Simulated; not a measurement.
# Mg8Li7N8, a composed functional: a self-consistent calculation at fixed positions

Program: an electronic-structure code (development build), plane waves with its own PAW datasets. The cell is a crystal's, with a point defect. It was generated, and needn't be a real material.

## Input

Lengths are in Å, energies in eV and positions fractional. Keys for the starting density, mixing and convergence are left out.

```yaml
crystal:
  lattice:
    - [7.244687, -0.024044, -0.021383]
    - [-0.023558, 7.009665, 0.04657]
    - [-0.014978, 0.033293, 5.03036]
  atoms:
    - { symbol: Mg, position: [0.152492, 0.126467, 0.999346] }
    - { symbol: Mg, position: [0.150855, 0.589728, 0.027371] }
    - { symbol: Mg, position: [0.350813, 0.368915, 0.476634] }
    - { symbol: Mg, position: [0.356128, 0.877993, 0.517956] }
    - { symbol: Mg, position: [0.643446, 0.107064, 0.510434] }
    - { symbol: Mg, position: [0.630281, 0.639912, 0.477743] }
    - { symbol: Mg, position: [0.829901, 0.375414, 0.00306] }
    - { symbol: Mg, position: [0.834829, 0.882451, 0.983073] }
    - { symbol: Li, position: [0.09758, 0.101072, 0.51826] }
    - { symbol: Li, position: [0.092466, 0.646547, 0.511422] }
    - { symbol: Li, position: [0.414476, 0.380523, 0.010188] }
    - { symbol: Li, position: [0.396293, 0.887697, 0.034991] }
    - { symbol: Li, position: [0.594749, 0.132153, 0.980684] }
    - { symbol: Li, position: [0.900878, 0.367561, 0.471093] }
    - { symbol: Li, position: [0.894643, 0.874717, 0.495161] }
    - { symbol: "N", position: [0.379561, 0.101373, 0.250717] }
    - { symbol: "N", position: [0.412928, 0.625028, 0.26211] }
    - { symbol: "N", position: [0.109475, 0.369702, 0.765759] }
    - { symbol: "N", position: [0.119799, 0.870187, 0.733845] }
    - { symbol: "N", position: [0.873322, 0.119656, 0.264338] }
    - { symbol: "N", position: [0.916148, 0.607422, 0.234134] }
    - { symbol: "N", position: [0.628614, 0.378645, 0.715637] }
    - { symbol: "N", position: [0.609854, 0.88054, 0.709556] }
kpoints:
  mp_grid: { grid: [3, 3, 4], shift: [0.0, 0.0, 0.0] }
magnetization:
  spin_polarized: false
scf:
  occupations: { method: fermi_dirac, width: 0.0602 }
  lower_state_search: "off"
hamiltonian:
  pseudopotentials: { kind: paw }
  xc: { exchange: { pbe: 0.71, b88: 0.29 }, correlation: lyp }
total_charge: 1
basis:
  ecutwfc: 420
```

## Result

- Free energy: -19932.8121 eV per cell, -866.6440 eV per atom (its zero depends on the PAW datasets)
- Energy extrapolated to zero smearing: -19932.7283 eV per cell
- Valence electrons: 140
- k-points at the start of the run: 19
- Spin: not polarised

Electrons near each atom are the smooth valence density's integral over a sphere (radii in Å: Mg 1.40, Li 1.40, N 1.02). The spheres may overlap, only waves up to 11 Å⁻¹ are summed, and the values aren't ionic charges.

| Atom | Electrons |
|---|---|
| Mg 1 | 9.40 |
| Mg 2 | 9.49 |
| Mg 3 | 9.28 |
| Mg 4 | 9.71 |
| Mg 5 | 9.80 |
| Mg 6 | 9.61 |
| Mg 7 | 9.41 |
| Mg 8 | 9.17 |
| Li 9 | 3.51 |
| Li 10 | 3.64 |
| Li 11 | 3.15 |
| Li 12 | 3.49 |
| Li 13 | 3.29 |
| Li 14 | 3.45 |
| Li 15 | 3.45 |
| N 16 | 4.87 |
| N 17 | 4.80 |
| N 18 | 4.77 |
| N 19 | 4.80 |
| N 20 | 4.80 |
| N 21 | 4.80 |
| N 22 | 4.76 |
| N 23 | 4.90 |

Long-wave Fourier components of the smooth valence density, as its integral over the cell times exp(-iG·r), in electrons:

| h k l | d, Å | Re | Im |
|---|---|---|---|
| 1 0 0 | 7.245 | -1.20 | -0.75 |
| 0 1 0 | 7.009 | 3.40 | -2.28 |
| 1 -1 0 | 5.054 | -3.72 | 2.86 |
| 0 0 1 | 5.030 | -4.88 | -2.27 |
| 1 1 0 | 5.021 | -2.84 | 1.06 |
| 1 0 -1 | 4.143 | 28.1 | -1.89 |
| 1 0 1 | 4.120 | 24.9 | -0.30 |
| 0 1 1 | 4.112 | -2.37 | -0.61 |
| 0 1 -1 | 4.061 | -2.82 | -9.68 |
| 2 0 0 | 3.622 | -8.42 | -0.48 |
| 1 -1 -1 | 3.590 | -2.69 | -0.55 |
| 1 1 1 | 3.563 | -2.01 | 2.63 |
| 1 1 -1 | 3.544 | -2.09 | 1.56 |
| 1 -1 1 | 3.541 | -1.07 | -1.51 |

This state isn't known to be the ground state.
